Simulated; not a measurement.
# CaCN2Cu, a composed functional: a self-consistent calculation at fixed positions

Program: an electronic-structure code (development build), plane waves with its own PAW datasets. The cell is a crystal's, with a point defect. It was generated, and needn't be a real material.

## Input

Lengths are in Å, energies in eV and positions fractional. Keys for the starting density, mixing and convergence are left out.

```yaml
crystal:
  lattice:
    - [0.029735, -2.150671, 3.501198]
    - [1.359481, -1.629522, -3.484892]
    - [4.490728, 1.645655, 3.545852]
  atoms:
    - { symbol: Ca, position: [0.990534, 0.989726, 0.004386], spin: 0.0 }
    - { symbol: C, position: [0.495971, 0.517451, 0.501721], spin: 0.0 }
    - { symbol: "N", position: [0.589703, 0.412692, 0.243709], spin: 0.0 }
    - { symbol: "N", position: [0.418739, 0.573115, 0.744308], spin: 0.0 }
    - { symbol: Cu, position: [0.261397, 0.743727, 0.408927], spin: 1.0 }
kpoints:
  mp_grid: { grid: [3, 3, 2], shift: [0, 0, 0] }
magnetization:
  spin_polarized: true
scf:
  occupations: { method: gaussian, width: 0.0663 }
hamiltonian:
  pseudopotentials: { kind: paw }
  xc:
    exchange: hjs_pbesol
    correlation: pbesol
    exx: { coeff: 0.224, omega: 0.257 }
basis:
  ecutwfc: 420
```

## Result

The hybrid ran on the mesh above. Its free energy and density were then corrected to a 5×5×4 mesh, by adding the change that a PBEsol run showed between the two meshes.

- Free energy: -9404.3183 eV per cell, -1880.8637 eV per atom (its zero depends on the PAW datasets)
- Valence electrons: 43
- k-points at the start of the run: 10
- Spin: collinear
- Total spin moment of the cell: about 0.5 μB

Electrons near each atom are the smooth valence density's integral over a sphere (radii in Å: Ca 1.40, C 1.06, N 1.02, Cu 1.40). The spheres may overlap, only waves up to 11 Å⁻¹ are summed, and the values aren't ionic charges. The spin moments are the program's own, from other spheres that don't overlap.

| Atom | Electrons | Spin moment, μB |
|---|---|---|
| Ca 1 | 8.33 | 0.02 |
| C 2 | 4.57 | 0.00 |
| N 3 | 4.99 | 0.06 |
| N 4 | 5.05 | 0.02 |
| Cu 5 | 18.56 | 0.03 |

Long-wave Fourier components of the smooth valence density, as its integral over the cell times exp(-iG·r), in electrons:

| h k l | d, Å | Re | Im |
|---|---|---|---|
| 0 0 1 | 5.396 | -9.92 | -9.54 |
| 1 -1 1 | 3.500 | 11.2 | 6.58 |
| 1 0 0 | 3.430 | -3.79 | -14.9 |
| 0 1 0 | 3.406 | -3.35 | 15.7 |
| 1 0 1 | 3.242 | 4.65 | 13.5 |
| 1 -1 0 | 3.231 | -3.20 | 1.77 |
| 0 1 -1 | 3.223 | 3.92 | -12.6 |
| 1 -1 2 | 2.710 | -3.41 | -12.0 |
| 0 0 2 | 2.698 | 6.40 | 11.7 |
| 1 0 -1 | 2.639 | 11.8 | 11.7 |
| 0 1 1 | 2.628 | 11.6 | -11.5 |
| 1 0 2 | 2.397 | 19.1 | -5.98 |
| 0 1 -2 | 2.390 | 19.3 | 6.37 |
| 1 -1 -1 | 2.366 | 17.5 | -8.85 |

This state isn't known to be the ground state.
